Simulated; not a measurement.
# O2Na5SCd, PBE: a self-consistent calculation at fixed positions

Program: an electronic-structure code (development build), plane waves with its own PAW datasets. The cell is a known structure type with other elements put in, at an estimated volume. It was generated, and needn't be a real material.

## Input

Lengths are in Å, energies in eV and positions fractional. Keys for the starting density, mixing and convergence are left out.

```yaml
crystal:
  lattice:
    - [4.654396, 0.0, 0.0]
    - [0.0, 4.654396, 0.0]
    - [0.0, 0.0, 8.270227]
  atoms:
    - { symbol: O, position: [0.0, 0.0, 0.2191] }
    - { symbol: O, position: [0.0, 0.0, 0.7809] }
    - { symbol: Na, position: [0.0, 0.5, 0.2575] }
    - { symbol: Na, position: [0.5, 0.0, 0.2575] }
    - { symbol: Na, position: [0.0, 0.5, 0.7425] }
    - { symbol: Na, position: [0.5, 0.0, 0.7425] }
    - { symbol: S, position: [0.5, 0.5, 0.5] }
    - { symbol: Na, position: [0.0, 0.0, 0.5] }
    - { symbol: Cd, position: [0.0, 0.0, 0.0] }
kpoints:
  mp_grid: { grid: [4, 4, 2], shift: [0.5, 0.5, 0.0] }
magnetization:
  spin_polarized: false
scf:
  occupations: { method: fermi_dirac, width: 0.0143 }
  lower_state_search: "off"
hamiltonian:
  pseudopotentials: { kind: paw }
  xc: pbe
basis:
  ecutwfc: 420
```

## Result

- Free energy: -17726.4570 eV per cell, -1969.6063 eV per atom (its zero depends on the PAW datasets)
- Energy extrapolated to zero smearing: -17726.4545 eV per cell
- Valence electrons: 83
- k-points at the start of the run: 6
- Spin: not polarised

Electrons near each atom are the smooth valence density's integral over a sphere (radii in Å: O 0.95, Na 1.40, S 1.32, Cd 1.40). The spheres may overlap, only waves up to 11 Å⁻¹ are summed, and the values aren't ionic charges.

| Atom | Electrons |
|---|---|
| O 1 | 5.74 |
| O 2 | 5.74 |
| Na 3 | 8.35 |
| Na 4 | 8.35 |
| Na 5 | 8.35 |
| Na 6 | 8.35 |
| S 7 | 5.22 |
| Na 8 | 8.32 |
| Cd 9 | 19.67 |

Long-wave Fourier components of the smooth valence density, as its integral over the cell times exp(-iG·r), in electrons:

| h k l | d, Å | Re | Im |
|---|---|---|---|
| 0 0 1 | 8.270 | 5.41 | 0.00 |
| 0 1 0 | 4.654 | 30.7 | 0.00 |
| 1 0 0 | 4.654 | 30.7 | 0.00 |
| 0 0 2 | 4.135 | -12.1 | 0.00 |
| 0 1 1 | 4.056 | 14.4 | 0.00 |
| 0 1 -1 | 4.056 | 14.4 | 0.00 |
| 1 0 1 | 4.056 | 14.4 | 0.00 |
| 1 0 -1 | 4.056 | 14.4 | 0.00 |
| 1 1 0 | 3.291 | 6.33 | 0.00 |
| 1 -1 0 | 3.291 | 6.33 | 0.00 |
| 0 1 2 | 3.091 | 8.85 | 0.00 |
| 0 1 -2 | 3.091 | 8.85 | 0.00 |
| 1 0 2 | 3.091 | 8.85 | 0.00 |
| 1 0 -2 | 3.091 | 8.85 | 0.00 |

This state isn't known to be the ground state.
